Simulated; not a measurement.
# Bi2O2Br2, r2SCAN: a self-consistent calculation at fixed positions

Program: an electronic-structure code (development build), plane waves with its own PAW datasets. The cell is strained, with displaced atoms. It was generated, and needn't be a real material.

## Input

Lengths are in Å, energies in eV and positions fractional. Keys for the starting density, mixing and convergence are left out.

```yaml
crystal:
  lattice:
    - [3.865153, 0.013378, -0.008966]
    - [0.013378, 3.878151, 0.006881]
    - [-0.018551, 0.014237, 8.059567]
  atoms:
    - { symbol: Bi, position: [0.980354, 0.506643, 0.173884] }
    - { symbol: Bi, position: [0.51503, 0.050912, 0.859169] }
    - { symbol: O, position: [0.065558, 0.043287, 0.021857] }
    - { symbol: O, position: [0.519255, 0.588582, 0.982907] }
    - { symbol: Br, position: [0.007912, 0.505646, 0.675266] }
    - { symbol: Br, position: [0.457605, 0.996683, 0.33388] }
kpoints:
  mp_grid: { grid: [5, 5, 3], shift: [0.0, 0.5, 0.5] }
magnetization:
  spin_polarized: false
scf:
  occupations: { method: fermi_dirac }
  lower_state_search: "off"
hamiltonian:
  pseudopotentials: { kind: paw }
  xc: r2scan
basis:
  ecutwfc: 500
```

## Result

- Free energy: -31546.0226 eV per cell, -5257.6704 eV per atom (its zero depends on the PAW datasets)
- Energy extrapolated to zero smearing: -31546.0226 eV per cell
- Valence electrons: 56
- k-points at the start of the run: 38
- Spin: not polarised

Electrons near each atom are the smooth valence density's integral over a sphere (radii in Å: Bi 1.40, O 0.95, Br 1.40). The spheres may overlap, only waves up to 11 Å⁻¹ are summed, and the values aren't ionic charges.

| Atom | Electrons |
|---|---|
| Bi 1 | 12.59 |
| Bi 2 | 12.79 |
| O 3 | 5.72 |
| O 4 | 5.75 |
| Br 5 | 6.15 |
| Br 6 | 6.15 |

Long-wave Fourier components of the smooth valence density, as its integral over the cell times exp(-iG·r), in electrons:

| h k l | d, Å | Re | Im |
|---|---|---|---|
| 0 0 1 | 8.059 | 20.1 | -1.43 |
| 0 0 2 | 4.030 | -2.45 | 1.56 |
| 0 1 0 | 3.878 | 0.07 | -1.10 |
| 1 0 0 | 3.865 | -0.27 | -0.59 |
| 0 1 1 | 3.499 | 3.71 | 6.59 |
| 1 0 -1 | 3.491 | -1.14 | 9.92 |
| 0 1 -1 | 3.490 | -0.44 | -7.44 |
| 1 0 1 | 3.479 | -2.56 | -9.39 |
| 0 1 2 | 2.799 | 5.21 | 16.3 |
| 1 0 -2 | 2.796 | -3.27 | 17.6 |
| 0 1 -2 | 2.789 | 1.69 | -13.5 |
| 1 0 2 | 2.783 | -3.44 | -20.3 |
| 1 1 0 | 2.747 | -11.7 | -3.53 |
| 1 -1 0 | 2.728 | -10.4 | -2.09 |

This state isn't known to be the ground state.
